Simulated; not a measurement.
# Nd2F2Cl2, PBE: a self-consistent calculation at fixed positions

Program: an electronic-structure code (development build), plane waves with its own PAW datasets. The cell is a known structure type with other elements put in, then strained and with its atoms displaced. It was generated, and needn't be a real material.

## Input

Lengths are in Å, energies in eV and positions fractional. Keys for the starting density, mixing and convergence are left out.

```yaml
crystal:
  lattice:
    - [3.941122, 0.125565, -0.123537]
    - [0.125565, 3.914147, -0.027845]
    - [-0.208519, -0.047, 6.656263]
  atoms:
    - { symbol: Nd, position: [0.994954, 0.502216, 0.178122] }
    - { symbol: Nd, position: [0.493881, 0.999776, 0.818809] }
    - { symbol: F, position: [0.001272, 0.999864, 0.995927] }
    - { symbol: F, position: [0.494672, 0.49769, 0.996808] }
    - { symbol: Cl, position: [0.00391, 0.508714, 0.637968] }
    - { symbol: Cl, position: [0.490745, 0.00259, 0.355926] }
kpoints:
  mp_grid: { grid: [5, 5, 3], shift: [0.5, 0.0, 0.0] }
magnetization:
  spin_polarized: false
scf:
  occupations: { method: fermi_dirac }
  lower_state_search: "off"
hamiltonian:
  pseudopotentials: { kind: paw }
  xc: pbe
basis:
  ecutwfc: 420
```

## Result

- Free energy: -18444.3418 eV per cell, -3074.0570 eV per atom (its zero depends on the PAW datasets)
- Energy extrapolated to zero smearing: -18443.7629 eV per cell
- Valence electrons: 56
- k-points at the start of the run: 38
- Spin: not polarised

Electrons near each atom are the smooth valence density's integral over a sphere (radii in Å: Nd 1.40, F 0.96, Cl 1.28). The spheres may overlap, only waves up to 11 Å⁻¹ are summed, and the values aren't ionic charges.

| Atom | Electrons |
|---|---|
| Nd 1 | 11.77 |
| Nd 2 | 11.78 |
| F 3 | 6.82 |
| F 4 | 6.82 |
| Cl 5 | 6.29 |
| Cl 6 | 6.29 |

Long-wave Fourier components of the smooth valence density, as its integral over the cell times exp(-iG·r), in electrons:

| h k l | d, Å | Re | Im |
|---|---|---|---|
| 0 0 1 | 6.646 | 15.5 | 0.25 |
| 1 0 0 | 3.929 | 0.01 | -0.69 |
| 0 1 0 | 3.908 | 0.01 | 0.25 |
| 1 0 -1 | 3.478 | -0.38 | 7.59 |
| 0 1 -1 | 3.385 | 0.13 | -7.61 |
| 0 1 1 | 3.352 | -0.15 | 7.30 |
| 0 0 2 | 3.323 | 0.21 | 0.27 |
| 1 0 1 | 3.294 | 0.38 | -7.26 |
| 1 1 0 | 2.863 | -8.55 | -0.02 |
| 1 -1 0 | 2.687 | -7.12 | -0.73 |
| 1 1 -1 | 2.682 | 9.10 | -0.27 |
| 1 0 -2 | 2.619 | -0.03 | 14.0 |
| 1 1 1 | 2.580 | 8.53 | 0.26 |
| 0 1 -2 | 2.546 | -0.61 | -13.7 |

This state isn't known to be the ground state.
